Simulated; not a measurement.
# CH2F2, PBE: a self-consistent calculation at fixed positions

Program: an electronic-structure code (development build), plane waves with its own PAW datasets. The system is an isolated atom, molecule or cluster in a periodic box.

## Input

Lengths are in Å, energies in eV and positions fractional. Keys for the starting density, mixing and convergence are left out.

```yaml
crystal:
  lattice:
    - [11.363763, 0.0, 0.0]
    - [0.0, 11.541369, 0.0]
    - [0.0, 0.0, 11.216599]
  atoms:
    - { symbol: C, position: [0.514094102, 0.485774701, 0.482330596] }
    - { symbol: H, position: [0.563142871, 0.410927314, 0.445273365] }
    - { symbol: H, position: [0.50249529, 0.487223043, 0.577174548] }
    - { symbol: F, position: [0.417349758, 0.501345103, 0.422825452] }
    - { symbol: F, position: [0.582650242, 0.589072686, 0.474448445] }
kpoints:
  mp_grid: { grid: [1, 1, 1], shift: [0.0, 0.0, 0.0] }
magnetization:
  spin_polarized: false
scf:
  occupations: { method: fermi_dirac }
  lower_state_search: "off"
hamiltonian:
  pseudopotentials: { kind: paw }
  xc: pbe
basis:
  ecutwfc: 420
```

## Result

- Free energy: -1898.5155 eV per cell, -379.7031 eV per atom (its zero depends on the PAW datasets)
- Energy extrapolated to zero smearing: -1898.5155 eV per cell
- Valence electrons: 20
- k-points at the start of the run: 1
- Spin: not polarised

Electrons near each atom are the smooth valence density's integral over a sphere (radii in Å: C 1.06, H 0.66, F 0.96). The spheres may overlap, only waves up to 11 Å⁻¹ are summed, and the values aren't ionic charges.

| Atom | Electrons |
|---|---|
| C 1 | 5.25 |
| H 2 | 0.87 |
| H 3 | 0.92 |
| F 4 | 6.90 |
| F 5 | 6.78 |

Long-wave Fourier components of the smooth valence density, as its integral over the cell times exp(-iG·r), in electrons:

| h k l | d, Å | Re | Im |
|---|---|---|---|
| 0 1 0 | 11.541 | -18.3 | 2.94 |
| 1 0 0 | 11.364 | -17.5 | 0.72 |
| 0 0 1 | 11.217 | -18.4 | -4.67 |
| 1 1 0 | 8.098 | 14.4 | -2.55 |
| 1 -1 0 | 8.098 | 17.6 | 2.30 |
| 0 1 1 | 8.044 | 17.2 | 1.49 |
| 0 1 -1 | 8.044 | 16.3 | -7.21 |
| 1 0 1 | 7.983 | 15.3 | 2.94 |
| 1 0 -1 | 7.983 | 17.1 | -4.99 |
| 1 1 1 | 6.565 | -12.6 | -0.67 |
| 1 1 -1 | 6.565 | -13.8 | 6.29 |
| 1 -1 1 | 6.565 | -14.9 | -5.84 |
| 1 -1 -1 | 6.565 | -17.7 | 1.99 |
| 0 2 0 | 5.771 | 13.8 | -4.61 |

This state isn't known to be the ground state.
